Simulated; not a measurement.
# F6Rb2Th, a composed functional: a self-consistent calculation at fixed positions

Program: an electronic-structure code (development build), plane waves with its own PAW datasets. The cell is a known structure type with other elements put in, at an estimated volume, with no exact symmetry. It was generated, and needn't be a real material.

## Input

Lengths are in Å, energies in eV and positions fractional. Keys for the starting density, mixing and convergence are left out.

```yaml
crystal:
  lattice:
    - [3.46181188, 6.02913273, -0.016954]
    - [-3.5526756, 6.08159271, 0.11869016]
    - [-0.07584224, 0.03284169, 3.93507563]
  atoms:
    - { symbol: F, position: [0.223372, 0.783869, 0.504747] }
    - { symbol: F, position: [0.789369, 0.003572, 0.466163] }
    - { symbol: F, position: [0.991431, 0.235919, 0.523872] }
    - { symbol: Rb, position: [0.347792, 0.325242, 0.510958] }
    - { symbol: Rb, position: [0.652208, 0.662513, 0.519083] }
    - { symbol: F, position: [0.63359, 0.372344, 0.011142] }
    - { symbol: F, position: [0.372644, 0.004842, 0.979903] }
    - { symbol: F, position: [0.010525, 0.647067, 0.001439] }
    - { symbol: Th, position: [0.985584, 0.013342, 0.013761] }
kpoints:
  mp_grid: { grid: [3, 3, 5], shift: [0.5, 0.5, 0.0] }
magnetization:
  spin_polarized: false
scf:
  occupations: { method: fermi_dirac }
  lower_state_search: "off"
hamiltonian:
  pseudopotentials: { kind: paw }
  xc: { exchange: r2scan, correlation: pbe }
basis:
  ecutwfc: 500
```

## Result

- Free energy: -24672.4481 eV per cell, -2741.3831 eV per atom (its zero depends on the PAW datasets)
- Energy extrapolated to zero smearing: -24672.4481 eV per cell
- Valence electrons: 72
- k-points at the start of the run: 23
- Spin: not polarised

Electrons near each atom are the smooth valence density's integral over a sphere (radii in Å: F 0.96, Rb 1.40, Th 1.40). The spheres may overlap, only waves up to 11 Å⁻¹ are summed, and the values aren't ionic charges.

| Atom | Electrons |
|---|---|
| F 1 | 6.74 |
| F 2 | 6.78 |
| F 3 | 6.75 |
| Rb 4 | 7.48 |
| Rb 5 | 7.49 |
| F 6 | 6.72 |
| F 7 | 6.71 |
| F 8 | 6.71 |
| Th 9 | 8.23 |

Long-wave Fourier components of the smooth valence density, as its integral over the cell times exp(-iG·r), in electrons:

| h k l | d, Å | Re | Im |
|---|---|---|---|
| 0 1 0 | 6.105 | 8.08 | -0.88 |
| 1 1 0 | 6.054 | 9.85 | 0.00 |
| 1 0 0 | 6.029 | 7.08 | 0.66 |
| 0 0 1 | 3.933 | -5.18 | 0.64 |
| 1 2 0 | 3.520 | 1.55 | -3.51 |
| 1 -1 0 | 3.505 | 2.38 | -5.08 |
| 2 1 0 | 3.476 | 4.64 | 7.95 |
| 0 1 1 | 3.371 | 0.21 | -0.64 |
| 1 0 -1 | 3.332 | -2.33 | 0.73 |
| 1 1 1 | 3.323 | 1.69 | -0.41 |
| 1 1 -1 | 3.273 | -4.15 | 2.98 |
| 1 0 1 | 3.257 | 1.49 | -0.44 |
| 0 1 -1 | 3.245 | -0.55 | 1.18 |
| 0 2 0 | 3.053 | -1.76 | -0.07 |

This state isn't known to be the ground state.
